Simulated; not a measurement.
# Fe4Na4O6, PBE: a self-consistent calculation at fixed positions

Program: an electronic-structure code (development build), plane waves with its own PAW datasets. The cell is a slab in vacuum. It was generated, and needn't be a real material.

## Input

Lengths are in Å, energies in eV and positions fractional. Keys for the starting density, mixing and convergence are left out.

```yaml
crystal:
  lattice:
    - [5.935332, 0.0, 0.0]
    - [0.05237, -5.860712, 0.0]
    - [0.0, 0.0, 17.801869]
  atoms:
    - { symbol: Fe, position: [0.116735, 0.130249, 0.123715] }
    - { symbol: Fe, position: [0.63204, 0.283848, 0.225208] }
    - { symbol: Fe, position: [0.879717, 0.525255, 0.076233] }
    - { symbol: Fe, position: [0.375755, 0.891842, 0.267457] }
    - { symbol: Na, position: [0.863747, 0.776323, 0.218885] }
    - { symbol: Na, position: [0.35988, 0.643038, 0.122604] }
    - { symbol: Na, position: [0.176374, 0.393315, 0.271047] }
    - { symbol: Na, position: [0.662642, 0.032156, 0.069348] }
    - { symbol: O, position: [0.438781, 0.074757, 0.172197] }
    - { symbol: O, position: [0.935935, 0.32428, 0.173251] }
    - { symbol: O, position: [0.578172, 0.591189, 0.023788] }
    - { symbol: O, position: [0.084113, 0.335289, 0.024722] }
    - { symbol: O, position: [0.010372, 0.835164, 0.095286] }
    - { symbol: O, position: [0.503185, 0.580887, 0.245643] }
kpoints:
  mp_grid: { grid: [3, 3, 1], shift: [0.0, 0.0, 0.0] }
magnetization:
  spin_polarized: false
scf:
  occupations: { method: fermi_dirac }
  lower_state_search: "off"
hamiltonian:
  pseudopotentials: { kind: paw }
  xc: pbe
basis:
  ecutwfc: 420
```

## Result

- Free energy: -27262.4232 eV per cell, -1947.3159 eV per atom (its zero depends on the PAW datasets)
- Energy extrapolated to zero smearing: -27262.0569 eV per cell
- Valence electrons: 136
- k-points at the start of the run: 5
- Spin: not polarised

Electrons near each atom are the smooth valence density's integral over a sphere (radii in Å: Fe 1.40, Na 1.40, O 0.95). The spheres may overlap, only waves up to 11 Å⁻¹ are summed, and the values aren't ionic charges.

| Atom | Electrons |
|---|---|
| Fe 1 | 16.07 |
| Fe 2 | 15.75 |
| Fe 3 | 15.76 |
| Fe 4 | 15.36 |
| Na 5 | 8.31 |
| Na 6 | 8.43 |
| Na 7 | 8.36 |
| Na 8 | 8.28 |
| O 9 | 5.57 |
| O 10 | 5.64 |
| O 11 | 5.40 |
| O 12 | 5.43 |
| O 13 | 5.57 |
| O 14 | 5.58 |

Long-wave Fourier components of the smooth valence density, as its integral over the cell times exp(-iG·r), in electrons:

| h k l | d, Å | Re | Im |
|---|---|---|---|
| 0 0 1 | 17.802 | 63.5 | -98.6 |
| 0 0 2 | 8.901 | -29.8 | -63.9 |
| 1 0 0 | 5.935 | 0.34 | -0.10 |
| 0 0 3 | 5.934 | -17.3 | -1.02 |
| 0 1 0 | 5.861 | -5.50 | -7.27 |
| 1 0 1 | 5.630 | 9.42 | 14.6 |
| 1 0 -1 | 5.630 | 18.2 | 1.24 |
| 0 1 1 | 5.567 | -13.0 | -5.66 |
| 0 1 -1 | 5.567 | -0.82 | -3.15 |
| 1 0 2 | 4.938 | 27.4 | -5.55 |
| 1 0 -2 | 4.938 | 14.5 | 25.5 |
| 0 1 2 | 4.895 | -16.0 | 3.67 |
| 0 1 -2 | 4.895 | -1.56 | 4.05 |
| 0 0 4 | 4.450 | 14.6 | -16.4 |

This state isn't known to be the ground state.
